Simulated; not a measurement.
# K4AsSb, a composed functional: a self-consistent calculation at fixed positions

Program: an electronic-structure code (development build), plane waves with its own PAW datasets. The cell is a crystal's, with a point defect. It was generated, and needn't be a real material.

## Input

Lengths are in Å, energies in eV and positions fractional. Keys for the starting density, mixing and convergence are left out.

```yaml
crystal:
  lattice:
    - [-0.059282, 5.140116, 0.05189]
    - [5.217828, -0.059282, 0.045404]
    - [2.50245, 2.452619, -8.73506]
  atoms:
    - { symbol: K, position: [0.477254, 0.05903, 0.982474] }
    - { symbol: K, position: [0.966619, 0.511725, 0.972298] }
    - { symbol: K, position: [0.353768, 0.354823, 0.330039] }
    - { symbol: K, position: [0.695736, 0.678085, 0.66876] }
    - { symbol: As, position: [0.123628, 0.195843, 0.720011] }
    - { symbol: Sb, position: [0.895065, 0.851538, 0.266359] }
kpoints:
  mp_grid: { grid: [4, 4, 2], shift: [0.5, 0.5, 0.0] }
magnetization:
  spin_polarized: false
scf:
  occupations: { method: fermi_dirac }
  lower_state_search: "off"
hamiltonian:
  pseudopotentials: { kind: paw }
  xc: { exchange: { rpw86: 0.24, pbe: 0.76 }, correlation: lyp }
basis:
  ecutwfc: 420
```

## Result

- Free energy: -17531.0596 eV per cell, -2921.8433 eV per atom (its zero depends on the PAW datasets)
- Energy extrapolated to zero smearing: -17530.8951 eV per cell
- Valence electrons: 66
- k-points at the start of the run: 16
- Spin: not polarised

Electrons near each atom are the smooth valence density's integral over a sphere (radii in Å: K 1.40, As 1.40, Sb 1.40). The spheres may overlap, only waves up to 11 Å⁻¹ are summed, and the values aren't ionic charges.

| Atom | Electrons |
|---|---|
| K 1 | 7.87 |
| K 2 | 7.88 |
| K 3 | 7.83 |
| K 4 | 7.83 |
| As 5 | 13.83 |
| Sb 6 | 13.06 |

Long-wave Fourier components of the smooth valence density, as its integral over the cell times exp(-iG·r), in electrons:

| h k l | d, Å | Re | Im |
|---|---|---|---|
| 0 0 1 | 8.781 | 3.99 | 2.38 |
| 0 1 0 | 5.025 | 4.05 | -3.68 |
| 0 1 1 | 4.976 | 13.5 | -3.52 |
| 1 0 0 | 4.959 | 12.5 | -0.13 |
| 1 0 1 | 4.905 | 6.14 | 2.40 |
| 0 0 2 | 4.391 | -17.4 | 1.35 |
| 0 1 -1 | 3.929 | -9.17 | 1.05 |
| 1 0 -1 | 3.901 | -4.83 | -0.82 |
| 0 1 2 | 3.861 | -3.19 | -2.02 |
| 1 0 2 | 3.823 | -8.74 | -0.82 |
| 1 -1 0 | 3.704 | 21.1 | -2.99 |
| 1 1 1 | 3.619 | 20.9 | -7.59 |
| 1 -1 -1 | 3.415 | -12.2 | -3.33 |
| 1 -1 1 | 3.410 | -24.5 | -5.91 |

This state isn't known to be the ground state.
